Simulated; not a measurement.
# MnI2, a composed functional: a self-consistent calculation at fixed positions

Program: an electronic-structure code (development build), plane waves with its own PAW datasets. The cell is strained, with displaced atoms. It was generated, and needn't be a real material.

## Input

Lengths are in Å, energies in eV and positions fractional. Keys for the starting density, mixing and convergence are left out.

```yaml
crystal:
  lattice:
    - [4.128734, -0.049674, 0.02111]
    - [-2.107386, 3.778757, -0.015015]
    - [0.034609, -0.008443, 7.06707]
  atoms:
    - { symbol: Mn, position: [0.992284, 0.976211, 0.994049], spin: 4.5 }
    - { symbol: I, position: [0.310071, 0.649645, 0.254166] }
    - { symbol: I, position: [0.545643, 0.246751, 0.74423] }
kpoints:
  mp_grid: { grid: [3, 3, 2], shift: [0, 0, 0] }
magnetization:
  spin_polarized: true
scf:
  occupations: { method: fermi_dirac }
hamiltonian:
  pseudopotentials: { kind: paw }
  xc: { preset: r2scan0, exx: 0.119 }
basis:
  ecutwfc: 500
```

## Result

The hybrid ran on the mesh above. Its free energy and density were then corrected to a 5×5×3 mesh, by adding the change that an r2SCAN run showed between the two meshes.

- Free energy: -18962.0685 eV per cell, -6320.6895 eV per atom (its zero depends on the PAW datasets)
- Valence electrons: 49
- k-points at the start of the run: 10
- Spin: collinear
- Total spin moment of the cell: about 5.0 μB

Electrons near each atom are the smooth valence density's integral over a sphere (radii in Å: Mn 1.40, I 1.40). The spheres may overlap, only waves up to 11 Å⁻¹ are summed, and the values aren't ionic charges. The spin moments are the program's own, from other spheres that don't overlap.

| Atom | Electrons | Spin moment, μB |
|---|---|---|
| Mn 1 | 13.63 | 4.54 |
| I 2 | 15.09 | 0.06 |
| I 3 | 15.13 | 0.05 |

Long-wave Fourier components of the smooth valence density, as its integral over the cell times exp(-iG·r), in electrons:

| h k l | d, Å | Re | Im |
|---|---|---|---|
| 0 0 1 | 7.067 | 12.7 | 0.49 |
| 0 1 0 | 3.753 | 4.53 | -0.60 |
| 1 -1 0 | 3.653 | 1.44 | -2.42 |
| 1 0 0 | 3.582 | -4.23 | -7.01 |
| 0 0 2 | 3.533 | -11.8 | 0.61 |
| 0 1 -1 | 3.318 | -8.95 | -5.36 |
| 0 1 1 | 3.312 | 30.6 | 8.85 |
| 1 -1 1 | 3.259 | 30.4 | 1.94 |
| 1 -1 -1 | 3.232 | -8.54 | -3.87 |
| 1 0 1 | 3.205 | -1.91 | -5.31 |
| 1 0 -1 | 3.185 | 23.9 | 6.50 |
| 0 1 -2 | 2.575 | 15.1 | 2.59 |
| 0 1 2 | 2.570 | 13.2 | 3.50 |
| 1 -1 2 | 2.553 | 15.6 | 0.64 |

This state isn't known to be the ground state.
